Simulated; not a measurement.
# Pd4La2In2, PBE +U with spin-orbit coupling: a self-consistent calculation at fixed positions

Program: an electronic-structure code (development build), plane waves with its own PAW datasets. The cell is a known structure type with other elements put in, then strained and with its atoms displaced. It was generated, and needn't be a real material.

## Input

Lengths are in Å, energies in eV and positions fractional. Keys for the starting density, mixing and convergence are left out.

```yaml
crystal:
  lattice:
    - [2.339593, 4.022912, -0.078495]
    - [-2.285234, 3.991528, -0.011881]
    - [-0.132409, -0.103716, 8.828966]
  atoms:
    - { symbol: Pd, position: [0.39646, 0.244322, 0.565697], spin: 1, spin_axis: [-0.01499, -0.01175, 0.99982] }
    - { symbol: Pd, position: [0.729671, 0.682979, 0.055161], spin: 1, spin_axis: [-0.01499, -0.01175, 0.99982] }
    - { symbol: Pd, position: [0.319763, 0.314129, 0.915893], spin: 1, spin_axis: [-0.01499, -0.01175, 0.99982] }
    - { symbol: Pd, position: [0.731571, 0.649145, 0.424086], spin: 1, spin_axis: [-0.01499, -0.01175, 0.99982] }
    - { symbol: La, position: [0.315784, 0.342863, 0.241309] }
    - { symbol: La, position: [0.675627, 0.665585, 0.731157] }
    - { symbol: In, position: [0.993419, 0.962491, 0.002159] }
    - { symbol: In, position: [0.034924, 0.00701, 0.494998] }
kpoints:
  mp_grid: { grid: [5, 5, 2], shift: [0.0, 0.5, 0.5] }
magnetization:
  noncollinear: true
  spin_orbit: true
scf:
  occupations: { method: fermi_dirac }
hamiltonian:
  pseudopotentials: { kind: paw_fr }
  xc: pbe
  hubbard:
    projectors: all-electron-ortho-atomic
    sites: [{ species: Pd, l: d, u_eff: 1.43 }]
basis:
  ecutwfc: 420
```

## Result

- Free energy: -51611.8892 eV per cell, -6451.4862 eV per atom (its zero depends on the PAW datasets)
- Energy extrapolated to zero smearing: -51611.8106 eV per cell
- Valence electrons: 120
- k-points at the start of the run: 50
- Spin: spinor wavefunctions, with every site's spin moment under 0.01 μB

Electrons near each atom are the smooth valence density's integral over a sphere (radii in Å: Pd 1.40, La 1.40, In 1.40). The spheres may overlap, only waves up to 11 Å⁻¹ are summed, and the values aren't ionic charges.

| Atom | Electrons |
|---|---|
| Pd 1 | 17.58 |
| Pd 2 | 17.68 |
| Pd 3 | 17.46 |
| Pd 4 | 17.53 |
| La 5 | 8.32 |
| La 6 | 8.37 |
| In 7 | 11.86 |
| In 8 | 11.75 |

Eigenvalues of the Hubbard occupation matrices (spin and orbital together):

- Pd 1 4d: 0.92 0.92 0.93 0.93 0.93 0.93 0.94 0.94 0.95 0.95
- Pd 2 4d: 0.92 0.92 0.93 0.93 0.94 0.94 0.94 0.94 0.95 0.95
- Pd 3 4d: 0.93 0.93 0.93 0.93 0.94 0.94 0.95 0.95 0.95 0.95
- Pd 4 4d: 0.92 0.92 0.93 0.93 0.93 0.93 0.94 0.94 0.95 0.95

Long-wave Fourier components of the smooth valence density, as the integral over the cell of the density times exp(-iG·r), in electrons:

| h k l | d, Å | Re | Im |
|---|---|---|---|
| 0 0 1 | 8.825 | -0.61 | 1.23 |
| 0 0 2 | 4.412 | 43.5 | 2.65 |
| 1 0 0 | 4.027 | -7.21 | 4.88 |
| 1 1 0 | 4.006 | -29.1 | 4.56 |
| 0 1 0 | 3.982 | -6.94 | -0.87 |
| 1 0 -1 | 3.716 | -5.16 | 5.61 |
| 1 1 -1 | 3.679 | 4.92 | 6.11 |
| 0 1 1 | 3.648 | 8.45 | 8.04 |
| 1 1 1 | 3.617 | -8.63 | 6.24 |
| 1 0 1 | 3.614 | 15.2 | -7.35 |
| 0 1 -1 | 3.611 | -14.7 | 2.26 |
| 1 0 -2 | 3.030 | 5.18 | 1.25 |
| 1 1 -2 | 3.000 | -4.13 | 2.06 |
| 0 1 2 | 2.977 | 9.74 | -4.08 |

This state isn't known to be the ground state.
